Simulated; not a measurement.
# Sn8Ru2Li2, a composed functional: a self-consistent calculation at fixed positions

Program: an electronic-structure code (development build), plane waves with its own PAW datasets. The cell is strained, with displaced atoms. It was generated, and needn't be a real material.

## Input

Lengths are in Å, energies in eV and positions fractional. Keys for the starting density, mixing and convergence are left out.

```yaml
crystal:
  lattice:
    - [-0.046282, 6.512647, -0.091714]
    - [6.604825, -0.046282, 0.017073]
    - [3.264881, 3.310485, -5.527574]
  atoms:
    - { symbol: Sn, position: [0.707276, 0.513966, 0.28194] }
    - { symbol: Sn, position: [0.518692, 0.016026, 0.270721] }
    - { symbol: Sn, position: [0.019513, 0.2086, 0.266049] }
    - { symbol: Sn, position: [0.193467, 0.714193, 0.272963] }
    - { symbol: Sn, position: [0.807695, 0.297524, 0.731563] }
    - { symbol: Sn, position: [0.974136, 0.783483, 0.742296] }
    - { symbol: Sn, position: [0.470204, 0.965669, 0.717927] }
    - { symbol: Sn, position: [0.2975, 0.479819, 0.734692] }
    - { symbol: Ru, position: [0.243866, 0.254675, 0.51011] }
    - { symbol: Ru, position: [0.760621, 0.745217, 0.509306] }
    - { symbol: Li, position: [0.010707, 0.99597, 0.990606] }
    - { symbol: Li, position: [0.490986, 0.501495, 0.989314] }
kpoints:
  mp_grid: { grid: [3, 3, 4], shift: [0.5, 0.0, 0.5] }
magnetization:
  spin_polarized: false
scf:
  occupations: { method: fermi_dirac, width: 0.0414 }
  lower_state_search: "off"
hamiltonian:
  pseudopotentials: { kind: paw }
  xc: { exchange: r2scan, correlation: pbe }
basis:
  ecutwfc: 500
```

## Result

- Free energy: -60498.8800 eV per cell, -5041.5733 eV per atom (its zero depends on the PAW datasets)
- Energy extrapolated to zero smearing: -60498.8626 eV per cell
- Valence electrons: 150
- k-points at the start of the run: 18
- Spin: not polarised

Electrons near each atom are the smooth valence density's integral over a sphere (radii in Å: Sn 1.40, Ru 1.40, Li 1.40). The spheres may overlap, only waves up to 11 Å⁻¹ are summed, and the values aren't ionic charges.

| Atom | Electrons |
|---|---|
| Sn 1 | 12.33 |
| Sn 2 | 12.30 |
| Sn 3 | 12.32 |
| Sn 4 | 12.36 |
| Sn 5 | 12.34 |
| Sn 6 | 12.33 |
| Sn 7 | 12.32 |
| Sn 8 | 12.35 |
| Ru 9 | 15.27 |
| Ru 10 | 15.36 |
| Li 11 | 2.98 |
| Li 12 | 2.96 |

Long-wave Fourier components of the smooth valence density, as its integral over the cell times exp(-iG·r), in electrons:

| h k l | d, Å | Re | Im |
|---|---|---|---|
| 0 1 0 | 5.671 | -1.63 | 1.31 |
| 1 0 1 | 5.670 | 1.23 | -0.82 |
| 0 1 1 | 5.647 | -0.54 | -2.01 |
| 1 0 0 | 5.532 | 3.17 | -0.61 |
| 0 0 1 | 5.489 | -34.4 | 2.11 |
| 1 -1 0 | 4.669 | 3.45 | -0.98 |
| 1 1 1 | 4.604 | 7.11 | -0.29 |
| 1 -1 1 | 3.599 | -15.9 | 3.04 |
| 1 1 2 | 3.556 | -17.5 | 7.00 |
| 1 -1 -1 | 3.516 | -12.5 | -1.47 |
| 1 1 0 | 3.499 | -15.6 | -1.81 |
| 0 2 1 | 3.302 | -2.75 | -1.67 |
| 2 0 1 | 3.255 | -6.01 | -1.79 |
| 1 0 2 | 3.229 | -2.25 | 1.85 |

This state isn't known to be the ground state.
